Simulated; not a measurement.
# CrF3Na, r2SCAN: a self-consistent calculation at fixed positions

Program: an electronic-structure code (development build), plane waves with its own PAW datasets. The cell is a known structure type with other elements put in, at an estimated volume. It was generated, and needn't be a real material.

## Input

Lengths are in Å, energies in eV and positions fractional. Keys for the starting density, mixing and convergence are left out.

```yaml
crystal:
  lattice:
    - [4.21035454, 0.0, 0.0]
    - [0.0, 4.21035454, 0.0]
    - [0.0, 0.0, 4.21035454]
  atoms:
    - { symbol: Cr, position: [0.0, 0.0, 0.0], spin: 4.0 }
    - { symbol: F, position: [0.5, 0.0, 0.0] }
    - { symbol: F, position: [0.0, 0.5, 0.0] }
    - { symbol: F, position: [0.0, 0.0, 0.5] }
    - { symbol: Na, position: [0.5, 0.5, 0.5] }
kpoints:
  mp_grid: { grid: [4, 4, 4], shift: [0.5, 0.5, 0.5] }
magnetization:
  spin_polarized: true
scf:
  occupations: { method: gaussian, width: 0.0172 }
hamiltonian:
  pseudopotentials: { kind: paw }
  xc: r2scan
basis:
  ecutwfc: 500
```

## Result

- Free energy: -7305.2438 eV per cell, -1461.0488 eV per atom (its zero depends on the PAW datasets)
- Energy extrapolated to zero smearing: -7305.2438 eV per cell
- Valence electrons: 44
- k-points at the start of the run: 4
- Spin: collinear
- Total spin moment of the cell: about 4.0 μB

Electrons near each atom are the smooth valence density's integral over a sphere (radii in Å: Cr 1.40, F 0.96, Na 1.40). The spheres may overlap, only waves up to 11 Å⁻¹ are summed, and the values aren't ionic charges. The spin moments are the program's own, from other spheres that don't overlap.

| Atom | Electrons | Spin moment, μB |
|---|---|---|
| Cr 1 | 13.19 | 3.30 |
| F 2 | 6.73 | 0.02 |
| F 3 | 6.73 | 0.02 |
| F 4 | 6.73 | 0.02 |
| Na 5 | 8.05 | 0.00 |

Long-wave Fourier components of the smooth valence density, as its integral over the cell times exp(-iG·r), in electrons:

| h k l | d, Å | Re | Im |
|---|---|---|---|
| 0 0 1 | 4.210 | 9.97 | 0.00 |
| 0 1 0 | 4.210 | 9.97 | 0.00 |
| 1 0 0 | 4.210 | 9.97 | 0.00 |
| 0 1 1 | 2.977 | 10.4 | 0.00 |
| 0 1 -1 | 2.977 | 10.4 | 0.00 |
| 1 0 1 | 2.977 | 10.4 | 0.00 |
| 1 0 -1 | 2.977 | 10.4 | 0.00 |
| 1 1 0 | 2.977 | 10.4 | 0.00 |
| 1 -1 0 | 2.977 | 10.4 | 0.00 |
| 1 1 1 | 2.431 | -12.4 | 0.00 |
| 1 1 -1 | 2.431 | -12.4 | 0.00 |
| 1 -1 1 | 2.431 | -12.4 | 0.00 |
| 1 -1 -1 | 2.431 | -12.4 | 0.00 |
| 0 0 2 | 2.105 | 25.4 | 0.00 |

This state isn't known to be the ground state.
